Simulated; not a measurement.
# Sc2Br6, PBE with spin-orbit coupling: a self-consistent calculation at fixed positions

Program: an electronic-structure code (development build), plane waves with its own PAW datasets. The cell is a known structure type with other elements put in, at an estimated volume. It was generated, and needn't be a real material.

## Input

Lengths are in Å, energies in eV and positions fractional. Keys for the starting density, mixing and convergence are left out.

```yaml
crystal:
  lattice:
    - [6.746602, 0.0, 0.0]
    - [-3.373301, 5.842732, 0.0]
    - [0.0, -3.895151, 6.273202]
  atoms:
    - { symbol: Sc, position: [0.3333, 0.6666, 0.9999] }
    - { symbol: Sc, position: [0.6667, 0.3334, 0.0001] }
    - { symbol: Br, position: [0.7334, 0.1572, 0.2373] }
    - { symbol: Br, position: [0.0801, 0.8135, 0.2373] }
    - { symbol: Br, position: [0.4238, 0.5039, 0.2373] }
    - { symbol: Br, position: [0.2666, 0.8428, 0.7627] }
    - { symbol: Br, position: [0.9199, 0.1865, 0.7627] }
    - { symbol: Br, position: [0.5762, 0.4961, 0.7627] }
kpoints:
  mp_grid: { grid: [3, 4, 3], shift: [0.0, 0.5, 0.5] }
magnetization:
  noncollinear: true
  spin_orbit: true
scf:
  occupations: { method: fermi_dirac, width: 0.0848 }
hamiltonian:
  pseudopotentials: { kind: paw_fr }
  xc: pbe
basis:
  ecutwfc: 420
```

## Result

- Free energy: -20986.8343 eV per cell, -2623.3543 eV per atom (its zero depends on the PAW datasets)
- Energy extrapolated to zero smearing: -20986.8343 eV per cell
- Valence electrons: 64
- k-points at the start of the run: 18
- Spin: spinor wavefunctions, with every site's spin moment under 0.01 μB

Electrons near each atom are the smooth valence density's integral over a sphere (radii in Å: Sc 1.40, Br 1.40). The spheres may overlap, only waves up to 11 Å⁻¹ are summed, and the values aren't ionic charges.

| Atom | Electrons |
|---|---|
| Sc 1 | 9.47 |
| Sc 2 | 9.47 |
| Br 3 | 6.10 |
| Br 4 | 6.10 |
| Br 5 | 6.10 |
| Br 6 | 6.10 |
| Br 7 | 6.10 |
| Br 8 | 6.10 |

Long-wave Fourier components of the smooth valence density, as its integral over the cell times exp(-iG·r), in electrons:

| h k l | d, Å | Re | Im |
|---|---|---|---|
| 0 0 1 | 6.273 | 21.2 | 0.00 |
| 0 1 -1 | 5.580 | -10.1 | 0.00 |
| 1 0 0 | 5.580 | -10.1 | 0.00 |
| 1 -1 0 | 5.580 | -10.1 | 0.00 |
| 1 0 -1 | 4.964 | -9.04 | 0.00 |
| 1 -1 1 | 4.964 | -9.04 | 0.00 |
| 0 1 0 | 4.964 | -9.04 | 0.00 |
| 0 1 -2 | 3.664 | -6.81 | 0.00 |
| 1 0 1 | 3.664 | -6.81 | 0.00 |
| 1 -1 -1 | 3.664 | -6.81 | 0.00 |
| 2 -1 0 | 3.373 | 3.26 | 0.00 |
| 1 1 -1 | 3.373 | 3.26 | 0.00 |
| 1 -2 1 | 3.373 | 3.26 | 0.00 |
| 0 1 1 | 3.164 | -5.80 | 0.00 |

This state isn't known to be the ground state.
